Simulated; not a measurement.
# OsF6K, a composed functional: a self-consistent calculation at fixed positions

Program: an electronic-structure code (development build), plane waves with its own PAW datasets. The cell is strained, with displaced atoms. It was generated, and needn't be a real material.

## Input

Lengths are in Å, energies in eV and positions fractional. Keys for the starting density, mixing and convergence are left out.

```yaml
crystal:
  lattice:
    - [5.16059, -0.064224, -0.030867]
    - [-0.708727, 5.052251, -0.008795]
    - [-0.666215, -0.725009, 4.990638]
  atoms:
    - { symbol: Os, position: [0.021264, 0.985217, 0.01501] }
    - { symbol: F, position: [0.722596, 0.838054, 0.109962] }
    - { symbol: F, position: [0.110409, 0.691028, 0.803165] }
    - { symbol: F, position: [0.765522, 0.071925, 0.725014] }
    - { symbol: F, position: [0.237804, 0.193407, 0.825183] }
    - { symbol: F, position: [0.882598, 0.308966, 0.218665] }
    - { symbol: F, position: [0.195985, 0.891948, 0.264461] }
    - { symbol: K, position: [0.482032, 0.461685, 0.481502] }
kpoints:
  mp_grid: { grid: [4, 4, 4], shift: [0.0, 0.0, 0.5] }
magnetization:
  spin_polarized: false
scf:
  occupations: { method: fermi_dirac }
  lower_state_search: "off"
hamiltonian:
  pseudopotentials: { kind: paw }
  xc:
    exchange: { pbe: { weight: 1.0, kappa: 0.514, mu: 0.1505 } }
    correlation: pbe
basis:
  ecutwfc: 420
```

## Result

- Free energy: -17590.5721 eV per cell, -2198.8215 eV per atom (its zero depends on the PAW datasets)
- Energy extrapolated to zero smearing: -17590.4420 eV per cell
- Valence electrons: 67
- k-points at the start of the run: 32
- Spin: not polarised

Electrons near each atom are the smooth valence density's integral over a sphere (radii in Å: Os 1.40, F 0.96, K 1.40). The spheres may overlap, only waves up to 11 Å⁻¹ are summed, and the values aren't ionic charges.

| Atom | Electrons |
|---|---|
| Os 1 | 16.69 |
| F 2 | 6.79 |
| F 3 | 6.71 |
| F 4 | 6.68 |
| F 5 | 6.71 |
| F 6 | 6.64 |
| F 7 | 6.96 |
| K 8 | 7.78 |

Long-wave Fourier components of the smooth valence density, as the integral over the cell of the density times exp(-iG·r), in electrons:

| h k l | d, Å | Re | Im |
|---|---|---|---|
| 1 0 0 | 5.038 | 17.4 | -1.77 |
| 0 1 0 | 4.987 | 17.2 | -0.03 |
| 0 0 1 | 4.985 | 15.1 | -0.48 |
| 1 -1 0 | 3.893 | 12.0 | -0.95 |
| 1 0 -1 | 3.859 | 13.1 | 0.86 |
| 0 1 -1 | 3.820 | 13.7 | 4.16 |
| 1 0 1 | 3.295 | 21.0 | -0.42 |
| 0 1 1 | 3.290 | 18.9 | 4.67 |
| 1 1 0 | 3.276 | 15.7 | 3.21 |
| 1 -1 -1 | 3.076 | 8.97 | -0.86 |
| 1 -1 1 | 3.060 | 5.34 | 0.81 |
| 1 1 -1 | 3.029 | 11.9 | 3.27 |
| 2 0 0 | 2.519 | -5.49 | -5.46 |
| 1 1 1 | 2.517 | -14.6 | -5.09 |

This state isn't known to be the ground state.
